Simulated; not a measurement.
# LaSe2Cs, r2SCAN: a self-consistent calculation at fixed positions

Program: an electronic-structure code (development build), plane waves with its own PAW datasets. The cell is a known structure type with other elements put in, then strained and with its atoms displaced. It was generated, and needn't be a real material.

## Input

Lengths are in Å, energies in eV and positions fractional. Keys for the starting density, mixing and convergence are left out.

```yaml
crystal:
  lattice:
    - [4.556824, 0.018922, 0.022477]
    - [-2.262025, 3.956689, -0.05013]
    - [-2.23296, 1.23269, 7.993393]
  atoms:
    - { symbol: La, position: [0.53582, 0.652764, 0.44822] }
    - { symbol: Se, position: [0.24796, 0.782615, 0.725162] }
    - { symbol: Se, position: [0.798345, 0.294424, 0.318961] }
    - { symbol: Cs, position: [0.102369, 0.980483, 0.998705] }
kpoints:
  mp_grid: { grid: [5, 5, 3], shift: [0.5, 0.0, 0.0] }
magnetization:
  spin_polarized: false
scf:
  occupations: { method: gaussian, width: 0.036 }
  lower_state_search: "off"
hamiltonian:
  pseudopotentials: { kind: paw }
  xc: r2scan
basis:
  ecutwfc: 500
```

## Result

- Free energy: -22913.5214 eV per cell, -5728.3803 eV per atom (its zero depends on the PAW datasets)
- Energy extrapolated to zero smearing: -22913.5214 eV per cell
- Valence electrons: 52
- k-points at the start of the run: 38
- Spin: not polarised

Electrons near each atom are the smooth valence density's integral over a sphere (radii in Å: La 1.40, Se 1.40, Cs 1.40). The spheres may overlap, only waves up to 11 Å⁻¹ are summed, and the values aren't ionic charges.

| Atom | Electrons |
|---|---|
| La 1 | 8.18 |
| Se 2 | 15.00 |
| Se 3 | 15.28 |
| Cs 4 | 6.73 |

Long-wave Fourier components of the smooth valence density, as its integral over the cell times exp(-iG·r), in electrons:

| h k l | d, Å | Re | Im |
|---|---|---|---|
| 0 0 1 | 8.016 | -9.97 | -1.47 |
| 0 0 2 | 4.008 | -11.3 | 9.43 |
| 0 1 0 | 3.925 | 0.41 | 5.42 |
| 1 0 0 | 3.912 | 2.10 | -2.02 |
| 1 -1 -1 | 3.873 | 2.38 | -4.39 |
| 1 0 -1 | 3.767 | -16.7 | -5.31 |
| 1 -1 0 | 3.762 | -17.5 | -1.74 |
| 0 1 1 | 3.744 | -13.2 | 6.03 |
| 0 1 -1 | 3.341 | 27.5 | -6.37 |
| 1 0 1 | 3.308 | 27.7 | -7.58 |
| 1 -1 -2 | 3.266 | 26.3 | 5.50 |
| 1 -1 1 | 3.074 | 9.26 | -6.20 |
| 1 0 -2 | 3.061 | 9.08 | 2.50 |
| 0 1 2 | 3.030 | 10.4 | -4.73 |

This state isn't known to be the ground state.
